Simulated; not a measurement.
# NRhMn3, r2SCAN +U: a self-consistent calculation at fixed positions

Program: an electronic-structure code (development build), plane waves with its own PAW datasets. The cell matches entry 1537736 of the Crystallography Open Database, at 1.009 times its volume per atom.

## Input

Lengths are in Å, energies in eV and positions fractional. Keys for the starting density, mixing and convergence are left out.

```yaml
crystal:
  lattice:
    - [3.94723561, 0.0, 0.0]
    - [0.0, 3.94723561, 0.0]
    - [0.0, 0.0, 3.94723561]
  atoms:
    - { symbol: "N", position: [0.0, 0.0, 0.0] }
    - { symbol: Rh, position: [0.5, 0.5, 0.5] }
    - { symbol: Mn, position: [0.0, 0.5, 0.5] }
    - { symbol: Mn, position: [0.5, 0.0, 0.5] }
    - { symbol: Mn, position: [0.5, 0.5, 0.0] }
kpoints:
  mp_grid: { grid: [5, 5, 5], shift: [0.5, 0.5, 0.5] }
magnetization:
  spin_polarized: false
scf:
  occupations: { method: fermi_dirac }
  lower_state_search: "off"
hamiltonian:
  pseudopotentials: { kind: paw }
  xc: r2scan
  hubbard:
    projectors: all-electron-ortho-atomic
    sites: [{ species: Mn, l: d, u_eff: 4.44 }]
basis:
  ecutwfc: 500
```

## Result

- Free energy: -18477.2751 eV per cell, -3695.4550 eV per atom (its zero depends on the PAW datasets)
- Energy extrapolated to zero smearing: -18477.1375 eV per cell
- Valence electrons: 67
- k-points at the start of the run: 10
- Spin: not polarised

Electrons near each atom are the smooth valence density's integral over a sphere (radii in Å: N 1.02, Rh 1.40, Mn 1.40). The spheres may overlap, only waves up to 11 Å⁻¹ are summed, and the values aren't ionic charges.

| Atom | Electrons |
|---|---|
| N 1 | 4.30 |
| Rh 2 | 19.32 |
| Mn 3 | 16.03 |
| Mn 4 | 16.03 |
| Mn 5 | 16.03 |

Eigenvalues of the Hubbard occupation matrices (for one spin):

- Mn 3 3d: 0.52 0.55 0.57 0.68 0.68
- Mn 4 3d: 0.52 0.55 0.57 0.68 0.68
- Mn 5 3d: 0.52 0.55 0.57 0.68 0.68

Long-wave Fourier components of the smooth valence density, as its integral over the cell times exp(-iG·r), in electrons:

| h k l | d, Å | Re | Im |
|---|---|---|---|
| 0 0 1 | 3.947 | -20.8 | 0.00 |
| 0 1 0 | 3.947 | -20.8 | 0.00 |
| 1 0 0 | 3.947 | -20.8 | 0.00 |
| 0 1 1 | 2.791 | 3.21 | 0.00 |
| 0 1 -1 | 2.791 | 3.21 | 0.00 |
| 1 0 1 | 2.791 | 3.21 | 0.00 |
| 1 0 -1 | 2.791 | 3.21 | 0.00 |
| 1 1 0 | 2.791 | 3.21 | 0.00 |
| 1 -1 0 | 2.791 | 3.21 | 0.00 |
| 1 1 1 | 2.279 | 20.0 | 0.00 |
| 1 1 -1 | 2.279 | 20.0 | 0.00 |
| 1 -1 1 | 2.279 | 20.0 | 0.00 |
| 1 -1 -1 | 2.279 | 20.0 | 0.00 |
| 0 0 2 | 1.974 | 30.7 | 0.00 |

A later search on this cell and these settings reached a state 827 meV per atom lower, so the state above isn't the ground state.
